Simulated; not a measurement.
# F3La, r2SCAN: a self-consistent calculation at fixed positions

Program: an electronic-structure code (development build), plane waves with its own PAW datasets. The cell matches entry 1532322 of the Crystallography Open Database, at 1.018 times its volume per atom.

## Input

Lengths are in Å, energies in eV and positions fractional. Keys for the starting density, mixing and convergence are left out.

```yaml
crystal:
  lattice:
    - [-1.89602699, 1.89602699, 3.30811182]
    - [1.89602699, -1.89602699, 3.30811182]
    - [1.89602699, 1.89602699, -3.30811182]
  atoms:
    - { symbol: F, position: [0.25, 0.75, 0.5] }
    - { symbol: F, position: [0.75, 0.25, 0.5] }
    - { symbol: La, position: [0.0, 0.0, 0.0] }
    - { symbol: F, position: [0.5, 0.5, 0.0] }
kpoints:
  mp_grid: { grid: [6, 6, 7], shift: [0.0, 0.0, 0.0] }
magnetization:
  spin_polarized: false
scf:
  occupations: { method: tetrahedron }
  lower_state_search: "off"
hamiltonian:
  pseudopotentials: { kind: paw }
  xc: r2scan
basis:
  ecutwfc: 500
```

## Result

- Free energy: -8702.7111 eV per cell, -2175.6778 eV per atom (its zero depends on the PAW datasets)
- Valence electrons: 32
- k-points at the start of the run: 76
- Spin: not polarised

Electrons near each atom are the smooth valence density's integral over a sphere (radii in Å: F 0.96, La 1.40). The spheres may overlap, only waves up to 11 Å⁻¹ are summed, and the values aren't ionic charges.

| Atom | Electrons |
|---|---|
| F 1 | 6.79 |
| F 2 | 6.79 |
| La 3 | 8.04 |
| F 4 | 6.76 |

Long-wave Fourier components of the smooth valence density, as its integral over the cell times exp(-iG·r), in electrons:

| h k l | d, Å | Re | Im |
|---|---|---|---|
| 1 1 -1 | 3.308 | -1.17 | 0.00 |
| 0 1 -1 | 3.290 | -1.22 | 0.00 |
| 1 0 0 | 3.290 | -1.22 | 0.00 |
| 0 1 0 | 3.290 | -1.22 | 0.00 |
| 1 0 -1 | 3.290 | -1.22 | 0.00 |
| 0 0 1 | 2.681 | -1.89 | 0.00 |
| 1 -1 0 | 2.681 | -1.89 | 0.00 |
| 1 1 0 | 2.083 | 14.3 | 0.00 |
| 0 2 -1 | 2.083 | 14.3 | 0.00 |
| 1 1 -2 | 2.083 | 14.3 | 0.00 |
| 2 0 -1 | 2.083 | 14.3 | 0.00 |
| 1 2 -2 | 1.906 | -2.60 | 0.00 |
| 1 2 -1 | 1.906 | -2.60 | 0.00 |
| 2 1 -1 | 1.906 | -2.60 | 0.00 |

This state isn't known to be the ground state.
